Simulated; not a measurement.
# ZrRh3, a composed functional: a self-consistent calculation at fixed positions

Program: an electronic-structure code (development build), plane waves with its own PAW datasets. The cell is a known structure type with other elements put in, at an estimated volume. It was generated, and needn't be a real material.

## Input

Lengths are in Å, energies in eV and positions fractional. Keys for the starting density, mixing and convergence are left out.

```yaml
crystal:
  lattice:
    - [3.80736983, 0.0, 0.0]
    - [0.0, 3.80736983, 0.0]
    - [0.0, 0.0, 3.80736983]
  atoms:
    - { symbol: Zr, position: [0.0, 0.0, 0.0] }
    - { symbol: Rh, position: [0.0, 0.5, 0.5] }
    - { symbol: Rh, position: [0.5, 0.0, 0.5] }
    - { symbol: Rh, position: [0.5, 0.5, 0.0] }
kpoints:
  mp_grid: { grid: [5, 5, 5], shift: [0.5, 0.5, 0.5] }
magnetization:
  spin_polarized: false
scf:
  occupations: { method: fermi_dirac, width: 0.1144 }
  lower_state_search: "off"
hamiltonian:
  pseudopotentials: { kind: paw }
  xc:
    exchange: { pbe: { weight: 1.0, kappa: 0.56, mu: 0.1109 } }
    correlation: pbesol
basis:
  ecutwfc: 420
```

## Result

- Free energy: -23102.4752 eV per cell, -5775.6188 eV per atom (its zero depends on the PAW datasets)
- Energy extrapolated to zero smearing: -23102.4052 eV per cell
- Valence electrons: 63
- k-points at the start of the run: 10
- Spin: not polarised

Electrons near each atom are the smooth valence density's integral over a sphere (radii in Å: Zr 1.40, Rh 1.40). The spheres may overlap, only waves up to 11 Å⁻¹ are summed, and the values aren't ionic charges.

| Atom | Electrons |
|---|---|
| Zr 1 | 10.58 |
| Rh 2 | 16.66 |
| Rh 3 | 16.66 |
| Rh 4 | 16.66 |

Long-wave Fourier components of the smooth valence density, as its integral over the cell times exp(-iG·r), in electrons:

| h k l | d, Å | Re | Im |
|---|---|---|---|
| 0 0 1 | 3.807 | -5.07 | 0.00 |
| 0 1 0 | 3.807 | -5.07 | 0.00 |
| 1 0 0 | 3.807 | -5.07 | 0.00 |
| 0 1 1 | 2.692 | -4.51 | 0.00 |
| 0 1 -1 | 2.692 | -4.51 | 0.00 |
| 1 0 1 | 2.692 | -4.51 | 0.00 |
| 1 0 -1 | 2.692 | -4.51 | 0.00 |
| 1 1 0 | 2.692 | -4.51 | 0.00 |
| 1 -1 0 | 2.692 | -4.51 | 0.00 |
| 1 1 1 | 2.198 | 26.5 | 0.00 |
| 1 1 -1 | 2.198 | 26.5 | 0.00 |
| 1 -1 1 | 2.198 | 26.5 | 0.00 |
| 1 -1 -1 | 2.198 | 26.5 | 0.00 |
| 0 0 2 | 1.904 | 21.2 | 0.00 |

This state isn't known to be the ground state.
